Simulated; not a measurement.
# TaH3, PBEsol: a self-consistent calculation at fixed positions

Program: an electronic-structure code (development build), plane waves with its own PAW datasets. The cell is a known structure type with other elements put in, at an estimated volume. It was generated, and needn't be a real material.

## Input

Lengths are in Å, energies in eV and positions fractional. Keys for the starting density, mixing and convergence are left out.

```yaml
crystal:
  lattice:
    - [0.0, 3.256592, 0.0]
    - [3.256592, 0.0, 0.0]
    - [1.628296, 1.628296, -3.620216]
  atoms:
    - { symbol: Ta, position: [0.5, 0.5, 0.0] }
    - { symbol: H, position: [0.0, 0.0, 0.0] }
    - { symbol: H, position: [0.75, 0.25, 0.5] }
    - { symbol: H, position: [0.25, 0.75, 0.5] }
kpoints:
  mp_grid: { grid: [6, 6, 5], shift: [0.0, 0.0, 0.5] }
magnetization:
  spin_polarized: false
scf:
  occupations: { method: fermi_dirac }
  lower_state_search: "off"
hamiltonian:
  pseudopotentials: { kind: paw }
  xc: pbesol
basis:
  ecutwfc: 420
```

## Result

- Free energy: -9850.9270 eV per cell, -2462.7318 eV per atom (its zero depends on the PAW datasets)
- Energy extrapolated to zero smearing: -9850.8762 eV per cell
- Valence electrons: 16
- k-points at the start of the run: 55
- Spin: not polarised

Electrons near each atom are the smooth valence density's integral over a sphere (radii in Å: Ta 1.40, H 0.66). The spheres may overlap, only waves up to 11 Å⁻¹ are summed, and the values aren't ionic charges.

| Atom | Electrons |
|---|---|
| Ta 1 | 10.74 |
| H 2 | 0.58 |
| H 3 | 0.55 |
| H 4 | 0.55 |

Long-wave Fourier components of the smooth valence density, as its integral over the cell times exp(-iG·r), in electrons:

| h k l | d, Å | Re | Im |
|---|---|---|---|
| 0 0 1 | 3.620 | 7.13 | 0.00 |
| 0 1 0 | 2.970 | -5.67 | 0.00 |
| 0 1 1 | 2.970 | -5.67 | 0.00 |
| 1 0 0 | 2.970 | -5.67 | 0.00 |
| 1 0 1 | 2.970 | -5.67 | 0.00 |
| 1 1 1 | 2.303 | 3.88 | 0.00 |
| 1 -1 0 | 2.303 | 3.88 | 0.00 |
| 1 1 0 | 1.943 | 4.33 | 0.00 |
| 1 1 2 | 1.943 | 4.33 | 0.00 |
| 1 -1 1 | 1.943 | 4.33 | 0.00 |
| 1 -1 -1 | 1.943 | 4.33 | 0.00 |
| 0 1 2 | 1.939 | -2.97 | 0.00 |
| 0 1 -1 | 1.939 | -2.97 | 0.00 |
| 1 0 2 | 1.939 | -2.97 | 0.00 |

This state isn't known to be the ground state.
